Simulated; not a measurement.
# Li4Ta2Si2O8, a composed functional: a self-consistent calculation at fixed positions

Program: an electronic-structure code (development build), plane waves with its own PAW datasets. The cell is a known structure type with other elements put in, then strained and with its atoms displaced. It was generated, and needn't be a real material.

## Input

Lengths are in Å, energies in eV and positions fractional. Keys for the starting density, mixing and convergence are left out.

```yaml
crystal:
  lattice:
    - [6.448895, -0.016876, -0.004674]
    - [-0.014386, 5.510065, 0.005568]
    - [-0.003702, 0.005173, 5.118561]
  atoms:
    - { symbol: Li, position: [0.240919, 0.350812, 0.979206] }
    - { symbol: Li, position: [0.245705, 0.68294, 0.507256] }
    - { symbol: Li, position: [0.738074, 0.325694, 0.015951] }
    - { symbol: Li, position: [0.754395, 0.68022, 0.507565] }
    - { symbol: Ta, position: [0.497136, 0.837101, 0.997384] }
    - { symbol: Ta, position: [0.996063, 0.155344, 0.49925] }
    - { symbol: Si, position: [0.981057, 0.84477, 0.013652] }
    - { symbol: Si, position: [0.498354, 0.169509, 0.53249] }
    - { symbol: O, position: [0.201942, 0.680934, 0.875399] }
    - { symbol: O, position: [0.305796, 0.312503, 0.385571] }
    - { symbol: O, position: [0.776538, 0.685406, 0.912383] }
    - { symbol: O, position: [0.713996, 0.323222, 0.383218] }
    - { symbol: O, position: [0.009142, 0.117615, 0.937384] }
    - { symbol: O, position: [0.519464, 0.873415, 0.423501] }
    - { symbol: O, position: [0.483944, 0.191566, 0.833766] }
    - { symbol: O, position: [0.009765, 0.829951, 0.325179] }
kpoints:
  mp_grid: { grid: [3, 3, 4], shift: [0.5, 0.5, 0.5] }
magnetization:
  spin_polarized: false
scf:
  occupations: { method: fermi_dirac }
  lower_state_search: "off"
hamiltonian:
  pseudopotentials: { kind: paw }
  xc: { exchange: r2scan, correlation: pbe }
basis:
  ecutwfc: 500
```

## Result

- Free energy: -26540.7198 eV per cell, -1658.7950 eV per atom (its zero depends on the PAW datasets)
- Energy extrapolated to zero smearing: -26540.5688 eV per cell
- Valence electrons: 94
- k-points at the start of the run: 18
- Spin: not polarised

Electrons near each atom are the smooth valence density's integral over a sphere (radii in Å: Li 1.40, Ta 1.40, Si 1.40, O 0.95). The spheres may overlap, only waves up to 11 Å⁻¹ are summed, and the values aren't ionic charges.

| Atom | Electrons |
|---|---|
| Li 1 | 3.56 |
| Li 2 | 3.43 |
| Li 3 | 3.42 |
| Li 4 | 3.38 |
| Ta 5 | 11.31 |
| Ta 6 | 11.30 |
| Si 7 | 6.93 |
| Si 8 | 6.63 |
| O 9 | 5.78 |
| O 10 | 5.83 |
| O 11 | 5.89 |
| O 12 | 5.80 |
| O 13 | 5.92 |
| O 14 | 5.81 |
| O 15 | 5.96 |
| O 16 | 5.96 |

Long-wave Fourier components of the smooth valence density, as its integral over the cell times exp(-iG·r), in electrons:

| h k l | d, Å | Re | Im |
|---|---|---|---|
| 1 0 0 | 6.449 | -0.50 | 0.18 |
| 0 1 0 | 5.510 | 12.6 | 0.35 |
| 0 0 1 | 5.119 | 0.80 | -0.42 |
| 1 -1 0 | 4.200 | 2.32 | 4.50 |
| 1 1 0 | 4.178 | 0.86 | -4.21 |
| 1 0 -1 | 4.012 | -7.59 | 1.51 |
| 1 0 1 | 4.006 | -3.45 | -2.28 |
| 0 1 1 | 3.754 | -1.48 | 11.8 |
| 0 1 -1 | 3.746 | 0.25 | 12.7 |
| 1 -1 -1 | 3.251 | -2.50 | 1.51 |
| 1 -1 1 | 3.243 | -3.45 | -1.74 |
| 1 1 1 | 3.238 | -5.37 | -2.85 |
| 1 1 -1 | 3.236 | -3.79 | 1.65 |
| 2 0 0 | 3.224 | 11.2 | -1.07 |

This state isn't known to be the ground state.
